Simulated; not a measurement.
# Ta2O7SrLi2, r2SCAN with spin-orbit coupling: a self-consistent calculation at fixed positions

Program: an electronic-structure code (development build), plane waves with its own PAW datasets. The cell is strained, with displaced atoms. It was generated, and needn't be a real material.

## Input

Lengths are in Å, energies in eV and positions fractional. Keys for the starting density, mixing and convergence are left out.

```yaml
crystal:
  lattice:
    - [-0.026443, 3.975193, -0.001866]
    - [4.037274, -0.026443, -0.019125]
    - [2.049476, 1.978674, -9.217912]
  atoms:
    - { symbol: Ta, position: [0.394678, 0.382318, 0.228477] }
    - { symbol: Ta, position: [0.624821, 0.617948, 0.77161] }
    - { symbol: O, position: [0.279091, 0.292022, 0.44027] }
    - { symbol: O, position: [0.703838, 0.726558, 0.559954] }
    - { symbol: O, position: [0.598592, 0.106106, 0.79828] }
    - { symbol: O, position: [0.084532, 0.596847, 0.801496] }
    - { symbol: O, position: [0.399839, 0.899975, 0.201283] }
    - { symbol: O, position: [0.908789, 0.399757, 0.201993] }
    - { symbol: Sr, position: [0.008761, 0.021796, 0.998425] }
    - { symbol: O, position: [0.506927, 0.485165, 0.000863] }
    - { symbol: Li, position: [0.739005, 0.231377, 0.499779] }
    - { symbol: Li, position: [0.253971, 0.746618, 0.499762] }
kpoints:
  mp_grid: { grid: [5, 5, 2], shift: [0.5, 0.0, 0.0] }
magnetization:
  noncollinear: true
  spin_orbit: true
scf:
  occupations: { method: fermi_dirac }
hamiltonian:
  pseudopotentials: { kind: paw_fr }
  xc: r2scan
basis:
  ecutwfc: 500
```

## Result

- Free energy: -27799.5997 eV per cell, -2316.6333 eV per atom (its zero depends on the PAW datasets)
- Energy extrapolated to zero smearing: -27799.5997 eV per cell
- Valence electrons: 84
- k-points at the start of the run: 26
- Spin: spinor wavefunctions, with every site's spin moment under 0.01 μB

Electrons near each atom are the smooth valence density's integral over a sphere (radii in Å: Ta 1.40, O 0.95, Sr 1.40, Li 1.40). The spheres may overlap, only waves up to 11 Å⁻¹ are summed, and the values aren't ionic charges.

| Atom | Electrons |
|---|---|
| Ta 1 | 11.62 |
| Ta 2 | 11.66 |
| O 3 | 5.74 |
| O 4 | 5.74 |
| O 5 | 5.79 |
| O 6 | 5.82 |
| O 7 | 5.78 |
| O 8 | 5.81 |
| Sr 9 | 8.04 |
| O 10 | 5.78 |
| Li 11 | 3.16 |
| Li 12 | 3.15 |

Long-wave Fourier components of the smooth valence density, as the integral over the cell of the density times exp(-iG·r), in electrons:

| h k l | d, Å | Re | Im |
|---|---|---|---|
| 0 0 1 | 9.207 | 8.68 | 0.01 |
| 0 0 2 | 4.604 | -10.4 | 0.25 |
| 0 1 1 | 3.951 | -13.6 | -1.28 |
| 0 1 0 | 3.935 | -13.4 | -1.43 |
| 1 0 1 | 3.886 | -13.1 | 0.70 |
| 1 0 0 | 3.885 | -13.5 | 0.67 |
| 0 1 2 | 3.388 | 13.4 | -1.33 |
| 0 1 -1 | 3.358 | 13.3 | -1.46 |
| 1 0 2 | 3.338 | 12.1 | -0.13 |
| 1 0 -1 | 3.335 | 14.7 | -0.37 |
| 0 0 3 | 3.069 | -18.2 | 0.28 |
| 1 -1 0 | 2.851 | 8.37 | -0.13 |
| 1 1 1 | 2.814 | 8.24 | -1.80 |
| 0 1 3 | 2.734 | 3.21 | -0.43 |

This state isn't known to be the ground state.
